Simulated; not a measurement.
# O4CaGeLi2, r2SCAN: a self-consistent calculation at fixed positions

Program: an electronic-structure code (development build), plane waves with its own PAW datasets. The cell matches entry 1529969 of the Crystallography Open Database, at 1.013 times its volume per atom.

## Input

Lengths are in Å, energies in eV and positions fractional. Keys for the starting density, mixing and convergence are left out.

```yaml
crystal:
  lattice:
    - [-2.581934, 2.581934, 3.312168]
    - [2.581934, -2.581934, 3.312168]
    - [2.581934, 2.581934, -3.312168]
  atoms:
    - { symbol: O, position: [0.348, 0.348, 0.398], spin: 0.125 }
    - { symbol: O, position: [0.652, 0.05, 0.0], spin: 0.125 }
    - { symbol: O, position: [0.95, 0.95, 0.602], spin: 0.125 }
    - { symbol: O, position: [0.05, 0.652, 0.0], spin: 0.125 }
    - { symbol: Ca, position: [0.5, 0.5, 0.0], spin: 0.125 }
    - { symbol: Ge, position: [0.0, 0.0, 0.0], spin: 0.125 }
    - { symbol: Li, position: [0.75, 0.25, 0.5], spin: 0.125 }
    - { symbol: Li, position: [0.25, 0.75, 0.5], spin: 0.125 }
kpoints:
  mp_grid: { grid: [5, 5, 5], shift: [0.0, 0.0, 0.0] }
magnetization:
  spin_polarized: true
scf:
  occupations: { method: fermi_dirac, width: 0.0335 }
hamiltonian:
  pseudopotentials: { kind: paw }
  xc: r2scan
basis:
  ecutwfc: 500
total_charge: 1.0
```

## Result

- Free energy: -8823.2943 eV per cell, -1102.9118 eV per atom (its zero depends on the PAW datasets)
- Energy extrapolated to zero smearing: -8823.2857 eV per cell
- Valence electrons: 53
- k-points at the start of the run: 18
- Spin: collinear
- Total spin moment of the cell: about 1.0 μB

Electrons near each atom are the smooth valence density's integral over a sphere (radii in Å: O 0.95, Ca 1.40, Ge 1.40, Li 1.40). The spheres may overlap, only waves up to 11 Å⁻¹ are summed, and the values aren't ionic charges. The spin moments are the program's own, from other spheres that don't overlap.

| Atom | Electrons | Spin moment, μB |
|---|---|---|
| O 1 | 5.70 | 0.22 |
| O 2 | 5.70 | 0.22 |
| O 3 | 5.70 | 0.22 |
| O 4 | 5.70 | 0.22 |
| Ca 5 | 8.40 | 0.00 |
| Ge 6 | 14.97 | -0.01 |
| Li 7 | 3.56 | 0.00 |
| Li 8 | 3.56 | 0.00 |

Long-wave Fourier components of the smooth valence density, as its integral over the cell times exp(-iG·r), in electrons:

| h k l | d, Å | Re | Im |
|---|---|---|---|
| 0 1 0 | 4.073 | 7.86 | 0.00 |
| 0 1 -1 | 4.073 | 7.86 | 0.00 |
| 1 0 0 | 4.073 | 7.86 | 0.00 |
| 1 0 -1 | 4.073 | 7.86 | 0.00 |
| 0 0 1 | 3.651 | 14.8 | 0.00 |
| 1 -1 0 | 3.651 | 14.8 | 0.00 |
| 1 1 -1 | 3.312 | 6.33 | 0.00 |
| 1 -1 1 | 2.582 | 4.14 | 0.00 |
| 1 -1 -1 | 2.582 | 4.14 | 0.00 |
| 0 2 -1 | 2.453 | 16.1 | -13.3 |
| 1 1 0 | 2.453 | 16.1 | 13.3 |
| 1 1 -2 | 2.453 | 16.1 | 13.3 |
| 2 0 -1 | 2.453 | 16.1 | -13.3 |
| 0 1 1 | 2.181 | 1.75 | 6.20 |

This state isn't known to be the ground state.
